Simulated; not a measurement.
# NiCa2N2, a composed functional: a self-consistent calculation at fixed positions

Program: an electronic-structure code (development build), plane waves with its own PAW datasets. The cell is strained, with displaced atoms. It was generated, and needn't be a real material.

## Input

Lengths are in Å, energies in eV and positions fractional. Keys for the starting density, mixing and convergence are left out.

```yaml
crystal:
  lattice:
    - [0.047169, 3.681817, -0.062278]
    - [3.558448, 0.047169, 0.020465]
    - [1.767877, 1.970796, -6.097802]
  atoms:
    - { symbol: Ni, position: [0.967834, 0.96602, 0.006319], spin: 2.0 }
    - { symbol: Ca, position: [0.351445, 0.333364, 0.336116] }
    - { symbol: Ca, position: [0.652186, 0.665565, 0.703377] }
    - { symbol: "N", position: [0.149661, 0.146591, 0.735745] }
    - { symbol: "N", position: [0.828512, 0.835283, 0.287248] }
kpoints:
  mp_grid: { grid: [5, 5, 3], shift: [0, 0, 0] }
magnetization:
  spin_polarized: true
scf:
  occupations: { method: fermi_dirac }
hamiltonian:
  pseudopotentials: { kind: paw }
  xc: { exchange: pbe, correlation: pbe, exx: { coeff: 0.441 } }
basis:
  ecutwfc: 420
```

## Result

- Free energy: -10245.6618 eV per cell, -2049.1324 eV per atom (its zero depends on the PAW datasets)
- Energy extrapolated to zero smearing: -10245.6618 eV per cell
- Valence electrons: 48
- k-points at the start of the run: 38
- Spin: collinear
- Total spin moment of the cell: about 2.0 μB

Electrons near each atom are the smooth valence density's integral over a sphere (radii in Å: Ni 1.38, Ca 1.40, N 1.02). The spheres may overlap, only waves up to 11 Å⁻¹ are summed, and the values aren't ionic charges. The spin moments are the program's own, from other spheres that don't overlap.

| Atom | Electrons | Spin moment, μB |
|---|---|---|
| Ni 1 | 18.77 | 1.42 |
| Ca 2 | 8.53 | 0.01 |
| Ca 3 | 8.49 | 0.01 |
| N 4 | 5.05 | 0.17 |
| N 5 | 4.97 | 0.18 |

Long-wave Fourier components of the smooth valence density, as its integral over the cell times exp(-iG·r), in electrons:

| h k l | d, Å | Re | Im |
|---|---|---|---|
| 0 0 1 | 6.074 | 8.33 | 0.26 |
| 1 0 1 | 3.556 | 14.0 | 3.21 |
| 1 0 0 | 3.488 | 10.9 | 3.26 |
| 0 1 0 | 3.425 | 12.1 | 3.26 |
| 0 1 1 | 3.403 | 12.5 | 3.27 |
| 0 0 2 | 3.037 | -0.77 | 1.82 |
| 1 0 2 | 2.771 | 17.8 | -0.70 |
| 0 1 -1 | 2.689 | 16.7 | 3.74 |
| 1 0 -1 | 2.677 | 16.5 | 3.34 |
| 0 1 2 | 2.656 | 17.2 | -0.26 |
| 1 1 1 | 2.592 | 27.1 | 3.58 |
| 1 -1 0 | 2.524 | 27.6 | -0.20 |
| 1 1 2 | 2.397 | 8.00 | 4.84 |
| 1 1 0 | 2.371 | 4.80 | 4.46 |

This state isn't known to be the ground state.
